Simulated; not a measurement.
# Cl8Pa2, ωPBEh: a self-consistent calculation at fixed positions

Program: an electronic-structure code (development build), plane waves with its own PAW datasets. The cell is a known structure type with other elements put in, at an estimated volume. It was generated, and needn't be a real material.

## Input

Lengths are in Å, energies in eV and positions fractional. Keys for the starting density, mixing and convergence are left out.

```yaml
crystal:
  lattice:
    - [-4.209537, 4.209537, 3.79593]
    - [4.209537, -4.209537, 3.79593]
    - [4.209537, 4.209537, -3.79593]
  atoms:
    - { symbol: Cl, position: [0.361, 0.804, 0.557] }
    - { symbol: Cl, position: [0.804, 0.747, 0.443] }
    - { symbol: Cl, position: [0.747, 0.804, 0.943] }
    - { symbol: Cl, position: [0.804, 0.361, 0.057] }
    - { symbol: Cl, position: [0.639, 0.196, 0.443] }
    - { symbol: Cl, position: [0.196, 0.639, 0.943] }
    - { symbol: Cl, position: [0.253, 0.196, 0.057] }
    - { symbol: Cl, position: [0.196, 0.253, 0.557] }
    - { symbol: Pa, position: [0.125, 0.875, 0.25] }
    - { symbol: Pa, position: [0.875, 0.125, 0.75] }
kpoints:
  mp_grid: { grid: [2, 2, 2], shift: [0, 0, 0] }
magnetization:
  spin_polarized: false
scf:
  occupations: { method: fermi_dirac, width: 0.0184 }
hamiltonian:
  pseudopotentials: { kind: paw }
  xc: wpbeh
basis:
  ecutwfc: 420
```

## Result

The hybrid ran on the mesh above. Its free energy and density were then corrected to a 3×3×3 mesh, by adding the change that a PBE run showed between the two meshes.

- Free energy: -35934.1154 eV per cell, -3593.4115 eV per atom (its zero depends on the PAW datasets)
- Valence electrons: 82
- k-points at the start of the run: 4
- Spin: not polarised

Electrons near each atom are the smooth valence density's integral over a sphere (radii in Å: Cl 1.28, Pa 1.40). The spheres may overlap, only waves up to 11 Å⁻¹ are summed, and the values aren't ionic charges.

| Atom | Electrons |
|---|---|
| Cl 1 | 6.28 |
| Cl 2 | 6.28 |
| Cl 3 | 6.28 |
| Cl 4 | 6.28 |
| Cl 5 | 6.28 |
| Cl 6 | 6.28 |
| Cl 7 | 6.28 |
| Cl 8 | 6.28 |
| Pa 9 | 9.54 |
| Pa 10 | 9.54 |

Long-wave Fourier components of the smooth valence density, as its integral over the cell times exp(-iG·r), in electrons:

| h k l | d, Å | Re | Im |
|---|---|---|---|
| 0 1 0 | 5.638 | 13.0 | 0.00 |
| 0 1 -1 | 5.638 | -13.0 | 0.00 |
| 1 0 0 | 5.638 | 13.0 | 0.00 |
| 1 0 -1 | 5.638 | 13.0 | 0.00 |
| 1 -1 1 | 4.210 | -19.1 | 0.00 |
| 1 -1 -1 | 4.210 | 19.1 | 0.00 |
| 2 -1 0 | 3.373 | 1.62 | 0.00 |
| 2 -1 -1 | 3.373 | -1.62 | 0.00 |
| 0 1 1 | 3.373 | -1.62 | 0.00 |
| 0 1 -2 | 3.373 | 1.62 | 0.00 |
| 1 0 1 | 3.373 | 1.62 | 0.00 |
| 1 0 -2 | 3.373 | 1.62 | 0.00 |
| 1 -2 0 | 3.373 | 1.62 | 0.00 |
| 1 -2 1 | 3.373 | 1.62 | 0.00 |

This state isn't known to be the ground state.
